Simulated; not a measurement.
# Au4Lu4, a composed functional: a self-consistent calculation at fixed positions

Program: an electronic-structure code (development build), plane waves with its own PAW datasets. The cell is a known structure type with other elements put in, at an estimated volume, with no exact symmetry. It was generated, and needn't be a real material.

## Input

Lengths are in Å, energies in eV and positions fractional. Keys for the starting density, mixing and convergence are left out.

```yaml
crystal:
  lattice:
    - [7.24753593, 3.61329206, -0.01541305]
    - [-0.01503754, 7.2566592, -0.00040478]
    - [-0.00760508, -0.00020189, 3.63506959]
  atoms:
    - { symbol: Au, position: [0.000682, 0.99602, 0.993831] }
    - { symbol: Au, position: [0.999463, 0.499195, 0.00524] }
    - { symbol: Au, position: [0.495316, 0.252916, 0.003702] }
    - { symbol: Au, position: [0.495096, 0.752884, 0.023725] }
    - { symbol: Lu, position: [0.245451, 0.130543, 0.501161] }
    - { symbol: Lu, position: [0.247813, 0.625419, 0.494718] }
    - { symbol: Lu, position: [0.757528, 0.37782, 0.495133] }
    - { symbol: Lu, position: [0.75029, 0.877194, 0.49648] }
kpoints:
  mp_grid: { grid: [3, 3, 5], shift: [0.5, 0.0, 0.0] }
magnetization:
  spin_polarized: false
scf:
  occupations: { method: methfessel_paxton, width: 0.2285 }
  lower_state_search: "off"
hamiltonian:
  pseudopotentials: { kind: paw }
  xc:
    exchange: { pbe: { weight: 1.0, kappa: 0.813, mu: 0.2151 } }
    correlation: pbesol
basis:
  ecutwfc: 420
```

## Result

- Free energy: -111602.6970 eV per cell, -13950.3371 eV per atom (its zero depends on the PAW datasets)
- Energy extrapolated to zero smearing: -111602.6942 eV per cell
- Valence electrons: 176
- k-points at the start of the run: 23
- Spin: not polarised

Electrons near each atom are the smooth valence density's integral over a sphere (radii in Å: Au 1.40, Lu 1.40). The spheres may overlap, only waves up to 11 Å⁻¹ are summed, and the values aren't ionic charges.

| Atom | Electrons |
|---|---|
| Au 1 | 17.87 |
| Au 2 | 17.89 |
| Au 3 | 17.86 |
| Au 4 | 17.85 |
| Lu 5 | 22.73 |
| Lu 6 | 22.73 |
| Lu 7 | 22.72 |
| Lu 8 | 22.72 |

Long-wave Fourier components of the smooth valence density, as its integral over the cell times exp(-iG·r), in electrons:

| h k l | d, Å | Re | Im |
|---|---|---|---|
| 1 0 0 | 7.255 | 2.12 | -1.08 |
| 0 1 0 | 6.501 | -0.59 | -0.10 |
| 1 1 0 | 6.479 | -1.07 | -0.27 |
| 1 -1 0 | 4.032 | 0.04 | 0.87 |
| 2 1 0 | 4.017 | 1.23 | -1.31 |
| 0 0 1 | 3.635 | -21.4 | -3.77 |
| 1 2 0 | 3.628 | -21.1 | 3.38 |
| 2 0 0 | 3.627 | -21.1 | 1.88 |
| 1 0 -1 | 3.255 | -1.91 | -2.95 |
| 0 2 0 | 3.251 | -0.23 | 1.69 |
| 1 0 1 | 3.244 | -1.08 | 1.47 |
| 2 2 0 | 3.240 | -3.07 | 0.31 |
| 0 1 1 | 3.175 | 2.39 | 1.93 |
| 1 1 -1 | 3.173 | 2.06 | 0.38 |

This state isn't known to be the ground state.
